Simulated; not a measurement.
# F4Ag2Cr2, BLYP: a self-consistent calculation at fixed positions

Program: an electronic-structure code (development build), plane waves with its own PAW datasets. The cell is a known structure type with other elements put in, at an estimated volume. It was generated, and needn't be a real material.

## Input

Lengths are in Å, energies in eV and positions fractional. Keys for the starting density, mixing and convergence are left out.

```yaml
crystal:
  lattice:
    - [3.02615637, 0.0, 0.0]
    - [-1.51307869, 2.6207316, 0.0]
    - [0.0, 0.0, 12.35106497]
  atoms:
    - { symbol: F, position: [0.3333, 0.6667, 0.0804] }
    - { symbol: F, position: [0.6666, 0.3333, 0.5804] }
    - { symbol: F, position: [0.3333, 0.6667, 0.4196] }
    - { symbol: F, position: [0.6667, 0.3334, 0.9196] }
    - { symbol: Ag, position: [0.3333, 0.6667, 0.25] }
    - { symbol: Ag, position: [0.6666, 0.3333, 0.75] }
    - { symbol: Cr, position: [0.0, 0.0, 0.0] }
    - { symbol: Cr, position: [0.0, 0.0, 0.5] }
kpoints:
  mp_grid: { grid: [7, 7, 2], shift: [0.0, 0.0, 0.0] }
magnetization:
  spin_polarized: false
scf:
  occupations: { method: fermi_dirac }
  lower_state_search: "off"
hamiltonian:
  pseudopotentials: { kind: paw }
  xc: blyp
basis:
  ecutwfc: 420
```

## Result

- Free energy: -25218.3523 eV per cell, -3152.2940 eV per atom (its zero depends on the PAW datasets)
- Energy extrapolated to zero smearing: -25218.1382 eV per cell
- Valence electrons: 94
- k-points at the start of the run: 50
- Spin: not polarised

Electrons near each atom are the smooth valence density's integral over a sphere (radii in Å: F 0.96, Ag 1.40, Cr 1.40). The spheres may overlap, only waves up to 11 Å⁻¹ are summed, and the values aren't ionic charges.

| Atom | Electrons |
|---|---|
| F 1 | 6.82 |
| F 2 | 6.82 |
| F 3 | 6.82 |
| F 4 | 6.82 |
| Ag 5 | 18.16 |
| Ag 6 | 18.16 |
| Cr 7 | 13.90 |
| Cr 8 | 13.90 |

Long-wave Fourier components of the smooth valence density, as its integral over the cell times exp(-iG·r), in electrons:

| h k l | d, Å | Re | Im |
|---|---|---|---|
| 0 0 2 | 6.176 | 4.66 | 0.00 |
| 0 0 4 | 3.088 | 35.6 | 0.00 |
| 0 1 0 | 2.621 | -4.11 | 0.00 |
| 1 -1 0 | 2.621 | -4.12 | -0.01 |
| 1 0 0 | 2.621 | -4.12 | -0.01 |
| 0 1 1 | 2.564 | 27.5 | 0.00 |
| 0 1 -1 | 2.564 | -27.5 | 0.00 |
| 1 -1 1 | 2.564 | 27.5 | 0.01 |
| 1 -1 -1 | 2.564 | -27.5 | -0.01 |
| 1 0 1 | 2.564 | -27.5 | -0.01 |
| 1 0 -1 | 2.564 | 27.5 | 0.01 |
| 0 1 2 | 2.413 | 21.6 | 0.00 |
| 0 1 -2 | 2.413 | 21.6 | 0.00 |
| 1 -1 2 | 2.413 | 21.6 | 0.00 |

This state isn't known to be the ground state.
